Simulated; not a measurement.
# Ni2As2Ti, PBE: a self-consistent calculation at fixed positions

Program: an electronic-structure code (development build), plane waves with its own PAW datasets. The cell is a known structure type with other elements put in, then strained and with its atoms displaced. It was generated, and needn't be a real material.

## Input

Lengths are in Å, energies in eV and positions fractional. Keys for the starting density, mixing and convergence are left out.

```yaml
crystal:
  lattice:
    - [-9.2e-05, 3.882197, 0.002072]
    - [3.883729, -9.2e-05, -0.000256]
    - [1.942126, 1.938564, -4.665833]
  atoms:
    - { symbol: Ni, position: [0.752756, 0.20901, 0.511526] }
    - { symbol: Ni, position: [0.289551, 0.765046, 0.459557] }
    - { symbol: As, position: [0.358018, 0.32962, 0.296471] }
    - { symbol: As, position: [0.617267, 0.654004, 0.760454] }
    - { symbol: Ti, position: [0.001816, 0.016577, 0.02212] }
kpoints:
  mp_grid: { grid: [5, 5, 4], shift: [0.0, 0.0, 0.0] }
magnetization:
  spin_polarized: false
scf:
  occupations: { method: fermi_dirac }
  lower_state_search: "off"
hamiltonian:
  pseudopotentials: { kind: paw }
  xc: pbe
basis:
  ecutwfc: 420
```

## Result

- Free energy: -23891.5594 eV per cell, -4778.3119 eV per atom (its zero depends on the PAW datasets)
- Energy extrapolated to zero smearing: -23891.5066 eV per cell
- Valence electrons: 78
- k-points at the start of the run: 51
- Spin: not polarised

Electrons near each atom are the smooth valence density's integral over a sphere (radii in Å: Ni 1.38, As 1.40, Ti 1.40). The spheres may overlap, only waves up to 11 Å⁻¹ are summed, and the values aren't ionic charges.

| Atom | Electrons |
|---|---|
| Ni 1 | 18.58 |
| Ni 2 | 18.56 |
| As 3 | 15.13 |
| As 4 | 14.67 |
| Ti 5 | 10.61 |

Long-wave Fourier components of the smooth valence density, as its integral over the cell times exp(-iG·r), in electrons:

| h k l | d, Å | Re | Im |
|---|---|---|---|
| 0 0 1 | 4.667 | -24.6 | -3.69 |
| 0 1 1 | 3.586 | -9.78 | 0.14 |
| 1 0 0 | 3.586 | -10.4 | -0.82 |
| 0 1 0 | 3.586 | 1.71 | -1.03 |
| 1 0 1 | 3.583 | -7.56 | 0.26 |
| 1 -1 0 | 2.746 | -0.29 | 6.71 |
| 1 1 1 | 2.746 | -0.72 | -3.69 |
| 1 0 -1 | 2.429 | 25.8 | 2.77 |
| 0 1 2 | 2.428 | 13.5 | -6.85 |
| 0 1 -1 | 2.428 | 13.0 | 3.86 |
| 1 0 2 | 2.426 | 24.5 | -5.43 |
| 1 -1 -1 | 2.367 | 29.8 | -5.49 |
| 1 1 0 | 2.367 | 24.2 | -2.41 |
| 1 1 2 | 2.366 | 29.6 | 0.72 |

This state isn't known to be the ground state.
